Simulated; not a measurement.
# CsIO3, HSE06: a self-consistent calculation at fixed positions

Program: an electronic-structure code (development build), plane waves with its own PAW datasets. The cell matches entry 4002889 of the Crystallography Open Database, at 0.988 times its volume per atom.

## Input

Lengths are in Å, energies in eV and positions fractional. Keys for the starting density, mixing and convergence are left out.

```yaml
crystal:
  lattice:
    - [3.289756, 1.899344, 2.685227]
    - [-3.289756, 1.899344, 2.685227]
    - [0.0, -3.798687, 2.685227]
  atoms:
    - { symbol: Cs, position: [0.3119, 0.3119, 0.3119] }
    - { symbol: I, position: [0.8033, 0.8033, 0.8033] }
    - { symbol: O, position: [0.8117, 0.3986, 0.8117] }
    - { symbol: O, position: [0.8117, 0.8117, 0.3986] }
    - { symbol: O, position: [0.3986, 0.8117, 0.8117] }
kpoints:
  mp_grid: { grid: [2, 2, 2], shift: [0, 0, 0] }
magnetization:
  spin_polarized: false
scf:
  occupations: { method: cold, width: 0.0878 }
hamiltonian:
  pseudopotentials: { kind: paw }
  xc: hse06
basis:
  ecutwfc: 420
```

## Result

The hybrid ran on the mesh above. Its free energy and density were then corrected to a 4×4×4 mesh, by adding the change that a PBE run showed between the two meshes.

- Free energy: -14891.0023 eV per cell, -2978.2005 eV per atom (its zero depends on the PAW datasets)
- Valence electrons: 44
- k-points at the start of the run: 4
- Spin: not polarised

Electrons near each atom are the smooth valence density's integral over a sphere (radii in Å: Cs 1.40, I 1.40, O 0.95). The spheres may overlap, only waves up to 11 Å⁻¹ are summed, and the values aren't ionic charges.

| Atom | Electrons |
|---|---|
| Cs 1 | 6.72 |
| I 2 | 15.54 |
| O 3 | 5.68 |
| O 4 | 5.68 |
| O 5 | 5.68 |

Long-wave Fourier components of the smooth valence density, as the integral over the cell of the density times exp(-iG·r), in electrons:

| h k l | d, Å | Re | Im |
|---|---|---|---|
| 0 0 1 | 4.652 | 1.87 | 13.9 |
| 0 1 0 | 4.652 | 1.87 | 13.9 |
| 1 0 0 | 4.652 | 1.87 | 13.9 |
| 0 1 -1 | 3.290 | 10.7 | 0.00 |
| 1 0 -1 | 3.290 | 10.7 | 0.00 |
| 1 -1 0 | 3.290 | 10.7 | 0.00 |
| 0 1 1 | 3.289 | -11.8 | 3.07 |
| 1 0 1 | 3.289 | -11.8 | 3.07 |
| 1 1 0 | 3.289 | -11.8 | 3.07 |
| 1 1 -1 | 2.686 | -3.93 | -2.68 |
| 1 -1 1 | 2.686 | -3.93 | -2.68 |
| 1 -1 -1 | 2.686 | -3.93 | 2.68 |
| 1 1 1 | 2.685 | 6.94 | -5.62 |
| 0 0 2 | 2.326 | -11.0 | 14.5 |

This state isn't known to be the ground state.
